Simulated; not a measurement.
# Rh2Fe2, PBE: a self-consistent calculation at fixed positions

Program: an electronic-structure code (development build), plane waves with its own PAW datasets. The cell is a known structure type with other elements put in, at an estimated volume, with no exact symmetry. It was generated, and needn't be a real material.

## Input

Lengths are in Å, energies in eV and positions fractional. Keys for the starting density, mixing and convergence are left out.

```yaml
crystal:
  lattice:
    - [6.153021, 0.003787, -0.020001]
    - [0.001893, 3.075685, 0.008967]
    - [-0.01, 0.008967, 3.057289]
  atoms:
    - { symbol: Rh, position: [0.231109, 0.561811, 0.526225] }
    - { symbol: Rh, position: [0.739118, 0.446635, 0.539652] }
    - { symbol: Fe, position: [0.011843, 0.957525, 0.992127], spin: 3.08, spin_axis: [0.0, 0.0, 1.0] }
    - { symbol: Fe, position: [0.480772, 0.992482, 0.001939], spin: 3.08, spin_axis: [0.86603, 0.0, -0.5] }
kpoints:
  mp_grid: { grid: [3, 6, 6], shift: [0.0, 0.5, 0.5] }
magnetization:
  noncollinear: true
  spin_orbit: false
scf:
  occupations: { method: fermi_dirac }
hamiltonian:
  pseudopotentials: { kind: paw }
  xc: pbe
basis:
  ecutwfc: 420
```

## Result

The moments were held by a constraint that the input above leaves out: spin_locking {"lock_directions": true}.

- Free energy: -21766.3779 eV per cell, -5441.5945 eV per atom (its zero depends on the PAW datasets)
- Energy extrapolated to zero smearing: -21766.3137 eV per cell
- Valence electrons: 66
- k-points at the start of the run: 54
- Spin: spinor wavefunctions
- Total spin moment of the cell: about (3.6, 0.0, 2.1) μB

Electrons near each atom are the smooth valence density's integral over a sphere (radii in Å: Rh 1.40, Fe 1.40). The spheres may overlap, only waves up to 11 Å⁻¹ are summed, and the values aren't ionic charges. The spin moments are the program's own, under a smooth weight round each atom that overlaps its neighbours', so an atom can show some of a neighbour's spin and they needn't add up to the total.

| Atom | Electrons | Spin moment (x, y, z), μB |
|---|---|---|
| Rh 1 | 16.40 | 0.34, 0.00, 0.35 |
| Rh 2 | 16.15 | 0.46, 0.00, 0.16 |
| Fe 3 | 15.64 | 0.01, 0.00, 2.99 |
| Fe 4 | 15.47 | 2.63, 0.00, -1.51 |

Long-wave Fourier components of the smooth valence density, as the integral over the cell of the density times exp(-iG·r), in electrons:

| h k l | d, Å | Re | Im |
|---|---|---|---|
| 1 0 0 | 6.153 | 0.82 | -2.75 |
| 2 0 0 | 3.076 | 1.14 | -3.04 |
| 0 1 0 | 3.076 | 2.20 | 4.16 |
| 0 0 1 | 3.057 | 1.69 | 4.93 |
| 1 1 0 | 2.752 | 6.52 | 0.70 |
| 1 -1 0 | 2.750 | -8.04 | -5.31 |
| 1 0 -1 | 2.745 | 0.34 | -2.66 |
| 1 0 1 | 2.731 | -1.25 | -1.28 |
| 2 1 0 | 2.176 | 31.7 | 5.91 |
| 2 0 -1 | 2.176 | 31.4 | 6.25 |
| 0 1 1 | 2.175 | 31.4 | -0.17 |
| 2 -1 0 | 2.174 | 30.5 | 1.02 |
| 0 1 -1 | 2.162 | 31.2 | 4.92 |
| 2 0 1 | 2.162 | 32.5 | 0.86 |
